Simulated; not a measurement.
# PtCoF6, a composed functional: a self-consistent calculation at fixed positions

Program: an electronic-structure code (development build), plane waves with its own PAW datasets. The cell is strained, with displaced atoms. It was generated, and needn't be a real material.

## Input

Lengths are in Å, energies in eV and positions fractional. Keys for the starting density, mixing and convergence are left out.

```yaml
crystal:
  lattice:
    - [4.848228, 0.042244, 0.125666]
    - [-2.38753, 4.413155, -0.057694]
    - [0.091307, -2.950718, 4.481987]
  atoms:
    - { symbol: Pt, position: [0.986699, 0.96346, 0.995832] }
    - { symbol: Co, position: [0.479449, 0.989275, 0.510624] }
    - { symbol: F, position: [0.242792, 0.910946, 0.79879] }
    - { symbol: F, position: [0.908639, 0.11203, 0.764012] }
    - { symbol: F, position: [0.66713, 0.535526, 0.745917] }
    - { symbol: F, position: [0.79737, 0.142605, 0.274248] }
    - { symbol: F, position: [0.119712, 0.902729, 0.231166] }
    - { symbol: F, position: [0.349891, 0.493312, 0.250923] }
kpoints:
  mp_grid: { grid: [3, 3, 2], shift: [0, 0, 0] }
magnetization:
  spin_polarized: false
scf:
  occupations: { method: fermi_dirac }
hamiltonian:
  pseudopotentials: { kind: paw }
  xc: { exchange: pbe, correlation: pbe, exx: { coeff: 0.116 } }
basis:
  ecutwfc: 420
```

## Result

The hybrid ran on the mesh above. Its free energy and density were then corrected to a 4×5×4 mesh, by adding the change that a PBE run showed between the two meshes.

- Free energy: -22486.2125 eV per cell, -2810.7766 eV per atom (its zero depends on the PAW datasets)
- Valence electrons: 77
- k-points at the start of the run: 10
- Spin: not polarised

Electrons near each atom are the smooth valence density's integral over a sphere (radii in Å: Pt 1.40, Co 1.39, F 0.96). The spheres may overlap, only waves up to 11 Å⁻¹ are summed, and the values aren't ionic charges.

| Atom | Electrons |
|---|---|
| Pt 1 | 20.14 |
| Co 2 | 16.51 |
| F 3 | 7.09 |
| F 4 | 6.80 |
| F 5 | 6.93 |
| F 6 | 6.86 |
| F 7 | 7.05 |
| F 8 | 6.74 |

Long-wave Fourier components of the smooth valence density, as the integral over the cell of the density times exp(-iG·r), in electrons:

| h k l | d, Å | Re | Im |
|---|---|---|---|
| 0 0 1 | 4.481 | 1.38 | 1.06 |
| 0 1 -1 | 4.208 | 3.20 | 1.48 |
| 1 0 0 | 4.135 | 4.29 | -1.45 |
| 1 -1 0 | 3.977 | 3.39 | -2.70 |
| 0 1 0 | 3.704 | 31.9 | 2.84 |
| 1 -1 1 | 3.648 | 32.7 | -2.56 |
| 1 0 -1 | 3.537 | 31.7 | 0.60 |
| 1 0 1 | 2.705 | 17.0 | -0.96 |
| 0 1 -2 | 2.676 | 15.4 | 1.76 |
| 1 -1 -1 | 2.574 | 14.1 | -3.26 |
| 1 1 -1 | 2.542 | 6.34 | 7.15 |
| 1 -2 1 | 2.504 | 5.92 | -4.94 |
| 2 -1 0 | 2.421 | 9.46 | 2.80 |
| 1 -1 2 | 2.314 | -7.38 | -2.62 |

This state isn't known to be the ground state. Spin polarisation was switched off, and a magnetic state may lie much lower.
